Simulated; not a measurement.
# TiO2, a composed functional: a self-consistent calculation at fixed positions

Program: an electronic-structure code (development build), plane waves with its own PAW datasets. The cell is a known structure type with other elements put in, then strained and with its atoms displaced. It was generated, and needn't be a real material.

## Input

Lengths are in Å, energies in eV and positions fractional. Keys for the starting density, mixing and convergence are left out.

```yaml
crystal:
  lattice:
    - [0.06044, 2.64694, 2.668986]
    - [2.383078, 0.197373, 2.532053]
    - [2.484496, 2.611424, 0.095955]
  atoms:
    - { symbol: Ti, position: [0.995277, 0.990529, 0.033765], spin: 1.0 }
    - { symbol: O, position: [0.203315, 0.267431, 0.244836] }
    - { symbol: O, position: [0.759904, 0.706141, 0.760565] }
kpoints:
  mp_grid: { grid: [4, 4, 4], shift: [0, 0, 0] }
magnetization:
  spin_polarized: true
scf:
  occupations: { method: fermi_dirac, width: 0.0474 }
hamiltonian:
  pseudopotentials: { kind: paw }
  xc:
    exchange: pbe
    correlation: pbe
    exx: { coeff: 0.485, omega: 0.288 }
basis:
  ecutwfc: 420
```

## Result

The hybrid ran on the mesh above. Its free energy and density were then corrected to a 6×7×6 mesh, by adding the change that a PBE run showed between the two meshes.

- Free energy: -3635.8146 eV per cell, -1211.9382 eV per atom (its zero depends on the PAW datasets)
- Valence electrons: 24
- k-points at the start of the run: 36
- Spin: collinear, with every site's spin moment under 0.01 μB

Electrons near each atom are the smooth valence density's integral over a sphere (radii in Å: Ti 1.40, O 0.95). The spheres may overlap, only waves up to 11 Å⁻¹ are summed, and the values aren't ionic charges.

| Atom | Electrons |
|---|---|
| Ti 1 | 11.02 |
| O 2 | 5.78 |
| O 3 | 5.79 |

Long-wave Fourier components of the smooth valence density, as its integral over the cell times exp(-iG·r), in electrons:

| h k l | d, Å | Re | Im |
|---|---|---|---|
| 1 1 1 | 3.009 | 6.63 | -0.90 |
| 1 0 0 | 2.910 | 8.40 | 0.39 |
| 0 0 1 | 2.870 | 7.04 | -1.42 |
| 0 1 0 | 2.712 | 4.76 | 0.25 |
| 1 1 0 | 2.544 | -1.89 | -1.07 |
| 1 0 1 | 2.518 | -1.86 | -1.90 |
| 0 1 1 | 2.399 | -1.86 | -1.40 |
| 2 1 1 | 1.879 | 9.53 | 1.18 |
| 1 1 2 | 1.798 | 8.93 | -0.50 |
| 1 0 -1 | 1.764 | 8.76 | 1.61 |
| 1 2 1 | 1.728 | 8.31 | 0.98 |
| 0 1 -1 | 1.712 | 8.08 | 1.46 |
| 1 -1 0 | 1.682 | 7.87 | 0.02 |
| 2 1 2 | 1.580 | 4.13 | -0.68 |

This state isn't known to be the ground state.
